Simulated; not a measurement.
# InKS2, PBEsol: a self-consistent calculation at fixed positions

Program: an electronic-structure code (development build), plane waves with its own PAW datasets. The cell is a known structure type with other elements put in, then strained and with its atoms displaced. It was generated, and needn't be a real material.

## Input

Lengths are in Å, energies in eV and positions fractional. Keys for the starting density, mixing and convergence are left out.

```yaml
crystal:
  lattice:
    - [2.054002, 3.528742, 0.023688]
    - [-2.01734, 3.507575, -0.014653]
    - [0.054621, -2.336346, 7.176848]
  atoms:
    - { symbol: In, position: [0.963097, 0.102105, 0.024113] }
    - { symbol: K, position: [0.486638, 0.52958, 0.509662] }
    - { symbol: S, position: [0.213167, 0.296723, 0.763601] }
    - { symbol: S, position: [0.710735, 0.780044, 0.244296] }
kpoints:
  mp_grid: { grid: [5, 5, 3], shift: [0.0, 0.0, 0.0] }
magnetization:
  spin_polarized: false
scf:
  occupations: { method: tetrahedron }
  lower_state_search: "off"
hamiltonian:
  pseudopotentials: { kind: paw }
  xc: pbesol
basis:
  ecutwfc: 420
```

## Result

- Free energy: -8813.9238 eV per cell, -2203.4809 eV per atom (its zero depends on the PAW datasets)
- Valence electrons: 34
- k-points at the start of the run: 38
- Spin: not polarised

Electrons near each atom are the smooth valence density's integral over a sphere (radii in Å: In 1.40, K 1.40, S 1.32). The spheres may overlap, only waves up to 11 Å⁻¹ are summed, and the values aren't ionic charges.

| Atom | Electrons |
|---|---|
| In 1 | 11.14 |
| K 2 | 7.91 |
| S 3 | 5.14 |
| S 4 | 5.20 |

Long-wave Fourier components of the smooth valence density, as the integral over the cell of the density times exp(-iG·r), in electrons:

| h k l | d, Å | Re | Im |
|---|---|---|---|
| 0 0 1 | 7.179 | 4.15 | -1.21 |
| 0 0 2 | 3.589 | 7.13 | -2.90 |
| 1 0 0 | 3.502 | 2.44 | 1.45 |
| 1 1 -1 | 3.471 | 2.39 | -1.88 |
| 0 1 0 | 3.454 | 0.77 | -3.83 |
| 0 1 -1 | 3.350 | 6.58 | -3.21 |
| 1 1 0 | 3.346 | 6.75 | -3.82 |
| 1 0 -1 | 3.345 | 7.02 | 2.22 |
| 1 0 1 | 2.982 | 17.5 | 1.82 |
| 1 1 -2 | 2.942 | 17.3 | -0.45 |
| 0 1 1 | 2.919 | 14.7 | -7.70 |
| 0 1 -2 | 2.740 | 1.59 | -1.95 |
| 1 1 1 | 2.728 | 0.73 | -2.91 |
| 1 0 -2 | 2.712 | 0.91 | 2.41 |

This state isn't known to be the ground state.
